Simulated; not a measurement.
# HoSb, r2SCANh: a self-consistent calculation at fixed positions

Program: an electronic-structure code (development build), plane waves with its own PAW datasets. The cell is a known structure type with other elements put in, at an estimated volume. It was generated, and needn't be a real material.

## Input

Lengths are in Å, energies in eV and positions fractional. Keys for the starting density, mixing and convergence are left out.

```yaml
crystal:
  lattice:
    - [0.0, 3.108689, 3.108689]
    - [3.108689, 0.0, 3.108689]
    - [3.108689, 3.108689, 0.0]
  atoms:
    - { symbol: Ho, position: [0.0, 0.0, 0.0], spin: 4.0 }
    - { symbol: Sb, position: [0.5, 0.5, 0.5] }
kpoints:
  mp_grid: { grid: [3, 3, 3], shift: [0, 0, 0] }
magnetization:
  spin_polarized: true
scf:
  occupations: { method: cold, width: 0.0212 }
hamiltonian:
  pseudopotentials: { kind: paw }
  xc: r2scanh
basis:
  ecutwfc: 500
```

## Result

The hybrid ran on the mesh above. Its free energy and density were then corrected to a 5×5×5 mesh, by adding the change that an r2SCAN run showed between the two meshes.

- Free energy: -17832.2829 eV per cell, -8916.1414 eV per atom (its zero depends on the PAW datasets)
- Valence electrons: 36
- Spin: collinear
- Total spin moment of the cell: about 4.1 μB

Electrons near each atom are the smooth valence density's integral over a sphere (radii in Å: Ho 1.40, Sb 1.40). The spheres may overlap, only waves up to 11 Å⁻¹ are summed, and the values aren't ionic charges. The spin moments are the program's own, from other spheres that don't overlap.

| Atom | Electrons | Spin moment, μB |
|---|---|---|
| Ho 1 | 18.64 | 4.04 |
| Sb 2 | 13.35 | -0.07 |

Long-wave Fourier components of the smooth valence density, as its integral over the cell times exp(-iG·r), in electrons:

| h k l | d, Å | Re | Im |
|---|---|---|---|
| 0 0 1 | 3.590 | 4.61 | 0.00 |
| 0 1 0 | 3.590 | 4.61 | 0.00 |
| 1 0 0 | 3.590 | 4.61 | 0.00 |
| 1 1 1 | 3.590 | 4.61 | 0.00 |
| 0 1 1 | 3.109 | 22.8 | 0.00 |
| 1 0 1 | 3.109 | 22.8 | 0.00 |
| 1 1 0 | 3.109 | 22.8 | 0.00 |
| 0 1 -1 | 2.198 | 16.8 | 0.00 |
| 1 0 -1 | 2.198 | 16.8 | 0.00 |
| 1 1 2 | 2.198 | 16.8 | 0.00 |
| 1 -1 0 | 2.198 | 16.8 | 0.00 |
| 1 2 1 | 2.198 | 16.8 | 0.00 |
| 2 1 1 | 2.198 | 16.8 | 0.00 |
| 0 1 2 | 1.875 | 3.26 | 0.00 |

This state isn't known to be the ground state. A hybrid can settle in a wrong state on a partly filled d or f shell, so these values are doubtful.
